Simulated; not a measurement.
# Fe2C2O6, PBE +U: a self-consistent calculation at fixed positions

Program: an electronic-structure code (development build), plane waves with its own PAW datasets. The cell matches entry 9014237 of the Crystallography Open Database, at 0.985 times its volume per atom.

## Input

Lengths are in Å, energies in eV and positions fractional. Keys for the starting density, mixing and convergence are left out.

```yaml
crystal:
  lattice:
    - [2.27791179, 1.31514956, 4.73590746]
    - [-2.27791179, 1.31514956, 4.73590746]
    - [0.0, -2.63030907, 4.73590746]
  atoms:
    - { symbol: Fe, position: [0.0, 0.0, 0.0], spin: 4.0 }
    - { symbol: Fe, position: [0.5, 0.5, 0.5], spin: -4.0 }
    - { symbol: C, position: [0.25, 0.25, 0.25] }
    - { symbol: C, position: [0.75, 0.75, 0.75] }
    - { symbol: O, position: [0.5279, 0.9721, 0.25] }
    - { symbol: O, position: [0.25, 0.5279, 0.9721] }
    - { symbol: O, position: [0.9721, 0.25, 0.5279] }
    - { symbol: O, position: [0.4721, 0.0279, 0.75] }
    - { symbol: O, position: [0.75, 0.4721, 0.0279] }
    - { symbol: O, position: [0.0279, 0.75, 0.4721] }
kpoints:
  mp_grid: { grid: [5, 5, 5], shift: [0.0, 0.0, 0.0] }
magnetization:
  spin_polarized: true
scf:
  occupations: { method: tetrahedron }
hamiltonian:
  pseudopotentials: { kind: paw }
  xc: pbe
  hubbard:
    projectors: all-electron-ortho-atomic
    sites: [{ species: Fe, l: d, u_eff: 6.16 }]
basis:
  ecutwfc: 420
```

## Result

- Free energy: -12861.2131 eV per cell, -1286.1213 eV per atom (its zero depends on the PAW datasets)
- Valence electrons: 76
- k-points at the start of the run: 63 (the crystal's symmetry wasn't imposed)
- Spin: collinear
- Total spin moment of the cell: about 0.0 μB

Electrons near each atom are the smooth valence density's integral over a sphere (radii in Å: Fe 1.40, C 1.06, O 0.95). The spheres may overlap, only waves up to 11 Å⁻¹ are summed, and the values aren't ionic charges. The spin moments are the program's own, from other spheres that don't overlap.

| Atom | Electrons | Spin moment, μB |
|---|---|---|
| Fe 1 | 15.78 | 3.41 |
| Fe 2 | 15.78 | -3.41 |
| C 3 | 6.23 | 0.00 |
| C 4 | 6.23 | 0.00 |
| O 5 | 6.08 | 0.00 |
| O 6 | 6.08 | 0.00 |
| O 7 | 6.08 | 0.00 |
| O 8 | 6.08 | 0.00 |
| O 9 | 6.08 | 0.00 |
| O 10 | 6.08 | 0.00 |

Long-wave Fourier components of the smooth valence density, as its integral over the cell times exp(-iG·r), in electrons:

| h k l | d, Å | Re | Im |
|---|---|---|---|
| 0 1 0 | 3.802 | -0.03 | 0.00 |
| 1 0 0 | 3.802 | 0.03 | 0.00 |
| 0 1 1 | 3.449 | 13.4 | 0.00 |
| 1 0 1 | 3.449 | 13.4 | 0.00 |
| 1 1 0 | 3.449 | 13.3 | 0.00 |
| 1 1 2 | 2.640 | 29.8 | 0.00 |
| 1 2 1 | 2.640 | 29.8 | 0.00 |
| 2 1 1 | 2.640 | 29.8 | 0.00 |
| 2 2 2 | 2.368 | -5.73 | 0.00 |
| 1 2 2 | 2.306 | -0.19 | 0.00 |
| 2 1 2 | 2.306 | 0.19 | 0.00 |
| 1 -1 0 | 2.278 | 12.4 | 0.00 |
| 0 1 -1 | 2.278 | 12.4 | 0.00 |
| 1 0 -1 | 2.278 | 12.4 | 0.00 |

This state isn't known to be the ground state.
